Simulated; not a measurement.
# Co3N3, a composed functional: a self-consistent calculation at fixed positions

Program: an electronic-structure code (development build), plane waves with its own PAW datasets. The cell is a known structure type with other elements put in, at an estimated volume. It was generated, and needn't be a real material.

## Input

Lengths are in Å, energies in eV and positions fractional. Keys for the starting density, mixing and convergence are left out.

```yaml
crystal:
  lattice:
    - [3.929849, 0.0, 0.0]
    - [0.0, 3.929849, 0.0]
    - [0.0, 0.0, 3.929849]
  atoms:
    - { symbol: Co, position: [0.0, 0.5, 0.5], spin: 3.0 }
    - { symbol: Co, position: [0.5, 0.0, 0.5], spin: 3.0 }
    - { symbol: Co, position: [0.5, 0.5, 0.0], spin: 3.0 }
    - { symbol: "N", position: [0.5, 0.0, 0.0] }
    - { symbol: "N", position: [0.0, 0.5, 0.0] }
    - { symbol: "N", position: [0.0, 0.0, 0.5] }
kpoints:
  mp_grid: { grid: [5, 5, 5], shift: [0, 0, 0] }
magnetization:
  spin_polarized: true
scf:
  occupations: { method: fermi_dirac, width: 0.1002 }
hamiltonian:
  pseudopotentials: { kind: paw }
  xc: { exchange: pbe, correlation: pbe, exx: { coeff: 0.167 } }
basis:
  ecutwfc: 420
```

## Result

- Free energy: -16521.8155 eV per cell, -2753.6359 eV per atom (its zero depends on the PAW datasets)
- Energy extrapolated to zero smearing: -16521.8067 eV per cell
- Valence electrons: 66
- k-points at the start of the run: 10
- Spin: collinear
- Total spin moment of the cell: about 7.3 μB

Electrons near each atom are the smooth valence density's integral over a sphere (radii in Å: Co 1.39, N 1.02). The spheres may overlap, only waves up to 11 Å⁻¹ are summed, and the values aren't ionic charges. The spin moments are the program's own, from other spheres that don't overlap.

| Atom | Electrons | Spin moment, μB |
|---|---|---|
| Co 1 | 17.15 | 1.72 |
| Co 2 | 17.19 | 1.60 |
| Co 3 | 17.15 | 1.72 |
| N 4 | 4.76 | 0.63 |
| N 5 | 4.76 | 0.65 |
| N 6 | 4.76 | 0.63 |

Long-wave Fourier components of the smooth valence density, as the integral over the cell of the density times exp(-iG·r), in electrons:

| h k l | d, Å | Re | Im |
|---|---|---|---|
| 0 0 1 | 3.930 | -10.0 | 0.00 |
| 0 1 0 | 3.930 | -10.0 | 0.00 |
| 1 0 0 | 3.930 | -10.0 | 0.00 |
| 0 1 1 | 2.779 | -15.1 | 0.00 |
| 0 1 -1 | 2.779 | -15.1 | 0.00 |
| 1 0 1 | 2.779 | -15.0 | 0.00 |
| 1 0 -1 | 2.779 | -15.1 | 0.00 |
| 1 1 0 | 2.779 | -15.1 | 0.00 |
| 1 -1 0 | 2.779 | -15.1 | 0.00 |
| 1 1 1 | 2.269 | 24.3 | 0.00 |
| 1 1 -1 | 2.269 | 24.2 | 0.00 |
| 1 -1 1 | 2.269 | 24.3 | 0.00 |
| 1 -1 -1 | 2.269 | 24.2 | 0.00 |
| 0 0 2 | 1.965 | 34.0 | 0.00 |

This state isn't known to be the ground state. A hybrid can settle in a wrong state on a partly filled d or f shell, so these values are doubtful.
